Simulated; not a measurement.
# Rb2Cl6V2, PBE: a self-consistent calculation at fixed positions

Program: an electronic-structure code (development build), plane waves with its own PAW datasets. The cell matches entry 1530068 of the Crystallography Open Database, at 1.019 times its volume per atom.

## Input

Lengths are in Å, energies in eV and positions fractional. Keys for the starting density, mixing and convergence are left out.

```yaml
crystal:
  lattice:
    - [7.094881, 0.0, 0.0]
    - [-3.547441, 6.144352, 0.0]
    - [0.0, 0.0, 6.022247]
  atoms:
    - { symbol: Rb, position: [0.3333, 0.6667, 0.75] }
    - { symbol: Rb, position: [0.6666, 0.3333, 0.25] }
    - { symbol: Cl, position: [0.164, 0.328, 0.25] }
    - { symbol: Cl, position: [0.836, 0.164, 0.75] }
    - { symbol: Cl, position: [0.672, 0.836, 0.25] }
    - { symbol: Cl, position: [0.836, 0.672, 0.75] }
    - { symbol: Cl, position: [0.164, 0.836, 0.25] }
    - { symbol: Cl, position: [0.328, 0.164, 0.75] }
    - { symbol: V, position: [0.0, 0.0, 0.0] }
    - { symbol: V, position: [0.0, 0.0, 0.5] }
kpoints:
  mp_grid: { grid: [3, 3, 3], shift: [0.0, 0.0, 0.0] }
magnetization:
  spin_polarized: false
scf:
  occupations: { method: fermi_dirac }
  lower_state_search: "off"
hamiltonian:
  pseudopotentials: { kind: paw }
  xc: pbe
basis:
  ecutwfc: 420
```

## Result

- Free energy: -18849.6223 eV per cell, -1884.9622 eV per atom (its zero depends on the PAW datasets)
- Energy extrapolated to zero smearing: -18849.3549 eV per cell
- Valence electrons: 86
- k-points at the start of the run: 8
- Spin: not polarised

Electrons near each atom are the smooth valence density's integral over a sphere (radii in Å: Rb 1.40, Cl 1.28, V 1.40). The spheres may overlap, only waves up to 11 Å⁻¹ are summed, and the values aren't ionic charges.

| Atom | Electrons |
|---|---|
| Rb 1 | 7.43 |
| Rb 2 | 7.43 |
| Cl 3 | 6.24 |
| Cl 4 | 6.24 |
| Cl 5 | 6.24 |
| Cl 6 | 6.24 |
| Cl 7 | 6.24 |
| Cl 8 | 6.24 |
| V 9 | 11.96 |
| V 10 | 11.96 |

Long-wave Fourier components of the smooth valence density, as its integral over the cell times exp(-iG·r), in electrons:

| h k l | d, Å | Re | Im |
|---|---|---|---|
| 0 1 0 | 6.144 | 22.4 | 0.00 |
| 1 0 0 | 6.144 | 22.4 | 0.00 |
| 1 -1 0 | 6.144 | 22.4 | 0.00 |
| 0 1 1 | 4.301 | -1.76 | 0.00 |
| 0 1 -1 | 4.301 | 1.76 | 0.00 |
| 1 0 1 | 4.301 | 1.76 | 0.00 |
| 1 0 -1 | 4.301 | -1.76 | 0.00 |
| 1 -1 1 | 4.301 | -1.76 | 0.00 |
| 1 -1 -1 | 4.301 | 1.76 | 0.00 |
| 1 1 0 | 3.547 | 19.8 | 0.00 |
| 1 -2 0 | 3.547 | 19.8 | 0.00 |
| 2 -1 0 | 3.547 | 19.8 | 0.01 |
| 0 2 0 | 3.072 | 1.79 | 0.00 |
| 2 0 0 | 3.072 | 1.80 | 0.00 |

This state isn't known to be the ground state.
